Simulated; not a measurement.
# Ti4P2S2, r2SCAN: a self-consistent calculation at fixed positions

Program: an electronic-structure code (development build), plane waves with its own PAW datasets. The cell is a known structure type with other elements put in, at an estimated volume. It was generated, and needn't be a real material.

## Input

Lengths are in Å, energies in eV and positions fractional. Keys for the starting density, mixing and convergence are left out.

```yaml
crystal:
  lattice:
    - [1.684787, 2.918134, 0.0]
    - [-1.684787, 2.918134, 0.0]
    - [0.0, 0.0, 11.756766]
  atoms:
    - { symbol: Ti, position: [0.33333, 0.33334, 0.099] }
    - { symbol: Ti, position: [0.66666, 0.66667, 0.599] }
    - { symbol: Ti, position: [0.33333, 0.33334, 0.401] }
    - { symbol: Ti, position: [0.66667, 0.66667, 0.901] }
    - { symbol: P, position: [0.0, 0.0, 0.0] }
    - { symbol: P, position: [0.0, 0.0, 0.5] }
    - { symbol: S, position: [0.66667, 0.66666, 0.25] }
    - { symbol: S, position: [0.33334, 0.33333, 0.75] }
kpoints:
  mp_grid: { grid: [6, 6, 2], shift: [0.0, 0.0, 0.5] }
magnetization:
  spin_polarized: false
scf:
  occupations: { method: fermi_dirac }
  lower_state_search: "off"
hamiltonian:
  pseudopotentials: { kind: paw }
  xc: r2scan
basis:
  ecutwfc: 500
```

## Result

- Free energy: -13357.5975 eV per cell, -1669.6997 eV per atom (its zero depends on the PAW datasets)
- Energy extrapolated to zero smearing: -13357.5311 eV per cell
- Valence electrons: 70
- k-points at the start of the run: 7
- Spin: not polarised

Electrons near each atom are the smooth valence density's integral over a sphere (radii in Å: Ti 1.40, P 1.39, S 1.32). The spheres may overlap, only waves up to 11 Å⁻¹ are summed, and the values aren't ionic charges.

| Atom | Electrons |
|---|---|
| Ti 1 | 11.39 |
| Ti 2 | 11.39 |
| Ti 3 | 11.39 |
| Ti 4 | 11.39 |
| P 5 | 5.67 |
| P 6 | 5.67 |
| S 7 | 5.46 |
| S 8 | 5.46 |

Long-wave Fourier components of the smooth valence density, as its integral over the cell times exp(-iG·r), in electrons:

| h k l | d, Å | Re | Im |
|---|---|---|---|
| 0 0 2 | 5.878 | 11.4 | 0.00 |
| 0 0 4 | 2.939 | -13.8 | 0.00 |
| 0 1 0 | 2.918 | -13.2 | 0.00 |
| 1 0 0 | 2.918 | -13.2 | 0.00 |
| 1 1 0 | 2.918 | -13.2 | 0.00 |
| 1 1 1 | 2.832 | 9.88 | 0.00 |
| 1 1 -1 | 2.832 | -9.88 | 0.00 |
| 0 1 1 | 2.832 | -9.88 | 0.00 |
| 0 1 -1 | 2.832 | 9.88 | 0.00 |
| 1 0 1 | 2.832 | -9.88 | 0.00 |
| 1 0 -1 | 2.832 | 9.88 | 0.00 |
| 1 1 2 | 2.614 | 0.37 | 0.00 |
| 1 1 -2 | 2.614 | 0.37 | 0.00 |
| 0 1 2 | 2.614 | 0.37 | 0.00 |

This state isn't known to be the ground state.
